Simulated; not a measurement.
# CaN2, HSE06: a self-consistent calculation at fixed positions

Program: an electronic-structure code (development build), plane waves with its own PAW datasets. The cell is a known structure type with other elements put in, then strained and with its atoms displaced. It was generated, and needn't be a real material.

## Input

Lengths are in Å, energies in eV and positions fractional. Keys for the starting density, mixing and convergence are left out.

```yaml
crystal:
  lattice:
    - [1.5007, 2.831303, -0.0149]
    - [-1.595812, 2.886215, -0.028859]
    - [0.058108, -1.953628, 6.034278]
  atoms:
    - { symbol: Ca, position: [0.018057, 0.014714, 0.010737] }
    - { symbol: "N", position: [0.156917, 0.177361, 0.519553] }
    - { symbol: "N", position: [0.815985, 0.826221, 0.459972] }
kpoints:
  mp_grid: { grid: [4, 4, 2], shift: [0, 0, 0] }
magnetization:
  spin_polarized: false
scf:
  occupations: { method: fermi_dirac, width: 0.0903 }
hamiltonian:
  pseudopotentials: { kind: paw }
  xc: hse06
basis:
  ecutwfc: 420
```

## Result

The hybrid ran on the mesh above. Its free energy and density were then corrected to a 7×7×3 mesh, by adding the change that a PBE run showed between the two meshes.

- Free energy: -2577.8984 eV per cell, -859.2995 eV per atom (its zero depends on the PAW datasets)
- Valence electrons: 20
- k-points at the start of the run: 20
- Spin: not polarised

Electrons near each atom are the smooth valence density's integral over a sphere (radii in Å: Ca 1.40, N 1.02). The spheres may overlap, only waves up to 11 Å⁻¹ are summed, and the values aren't ionic charges.

| Atom | Electrons |
|---|---|
| Ca 1 | 8.46 |
| N 2 | 4.36 |
| N 3 | 4.36 |

Long-wave Fourier components of the smooth valence density, as the integral over the cell of the density times exp(-iG·r), in electrons:

| h k l | d, Å | Re | Im |
|---|---|---|---|
| 0 0 1 | 6.019 | -0.68 | -1.13 |
| 0 0 2 | 3.010 | 11.4 | -0.04 |
| 1 1 -1 | 2.829 | 7.70 | -0.70 |
| 0 1 0 | 2.724 | 7.75 | -0.50 |
| 1 1 0 | 2.712 | 1.55 | -1.30 |
| 1 0 0 | 2.654 | 7.74 | -0.32 |
| 0 1 -1 | 2.652 | 1.41 | 0.15 |
| 1 0 -1 | 2.572 | 1.21 | -0.29 |
| 1 1 -2 | 2.431 | 3.50 | -0.26 |
| 0 1 1 | 2.340 | 3.08 | -0.77 |
| 1 0 1 | 2.307 | 2.87 | -0.99 |
| 1 1 1 | 2.224 | 7.16 | -0.67 |
| 0 1 -2 | 2.210 | 7.40 | -0.29 |
| 1 0 -2 | 2.154 | 7.27 | -0.07 |

This state isn't known to be the ground state.
